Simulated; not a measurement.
# Na4Ag2As2, PBE: a self-consistent calculation at fixed positions

Program: an electronic-structure code (development build), plane waves with its own PAW datasets. The cell is strained, with displaced atoms. It was generated, and needn't be a real material.

## Input

Lengths are in Å, energies in eV and positions fractional. Keys for the starting density, mixing and convergence are left out.

```yaml
crystal:
  lattice:
    - [4.362584, 3.677649, -0.080748]
    - [4.373941, -3.691212, -0.067545]
    - [0.094307, 0.010027, -5.484678]
  atoms:
    - { symbol: Na, position: [0.699227, 0.928978, 0.734125] }
    - { symbol: Na, position: [0.341149, 0.019782, 0.244769] }
    - { symbol: Na, position: [0.955319, 0.694668, 0.247904] }
    - { symbol: Na, position: [0.053922, 0.3439, 0.761672] }
    - { symbol: Ag, position: [0.489047, 0.501836, 0.987565] }
    - { symbol: Ag, position: [0.49676, 0.465471, 0.487764] }
    - { symbol: As, position: [0.245562, 0.781708, 0.714977] }
    - { symbol: As, position: [0.788994, 0.208059, 0.239654] }
kpoints:
  mp_grid: { grid: [3, 3, 4], shift: [0.0, 0.0, 0.0] }
magnetization:
  spin_polarized: false
scf:
  occupations: { method: tetrahedron }
  lower_state_search: "off"
hamiltonian:
  pseudopotentials: { kind: paw }
  xc: pbe
basis:
  ecutwfc: 420
```

## Result

- Free energy: -30841.7623 eV per cell, -3855.2203 eV per atom (its zero depends on the PAW datasets)
- Valence electrons: 104
- k-points at the start of the run: 19
- Spin: not polarised

Electrons near each atom are the smooth valence density's integral over a sphere (radii in Å: Na 1.40, Ag 1.40, As 1.40). The spheres may overlap, only waves up to 11 Å⁻¹ are summed, and the values aren't ionic charges.

| Atom | Electrons |
|---|---|
| Na 1 | 8.30 |
| Na 2 | 8.30 |
| Na 3 | 8.28 |
| Na 4 | 8.29 |
| Ag 5 | 18.21 |
| Ag 6 | 18.26 |
| As 7 | 14.19 |
| As 8 | 14.12 |

Long-wave Fourier components of the smooth valence density, as the integral over the cell of the density times exp(-iG·r), in electrons:

| h k l | d, Å | Re | Im |
|---|---|---|---|
| 0 1 0 | 5.641 | -19.0 | 0.10 |
| 1 0 0 | 5.623 | -21.4 | -1.45 |
| 0 0 1 | 5.482 | -1.88 | -0.33 |
| 1 1 0 | 4.366 | 34.4 | 3.92 |
| 1 0 1 | 3.975 | 15.3 | 0.55 |
| 0 1 1 | 3.970 | -15.5 | -3.71 |
| 0 1 -1 | 3.894 | 12.5 | 2.47 |
| 1 0 -1 | 3.877 | -13.4 | 2.57 |
| 1 -1 0 | 3.684 | 2.66 | 1.82 |
| 1 1 1 | 3.474 | 0.27 | -5.09 |
| 1 1 -1 | 3.360 | -3.01 | -0.77 |
| 1 -1 1 | 3.063 | -17.3 | 5.63 |
| 1 -1 -1 | 3.053 | 20.3 | 2.13 |
| 0 2 0 | 2.820 | 8.74 | 8.98 |

This state isn't known to be the ground state.
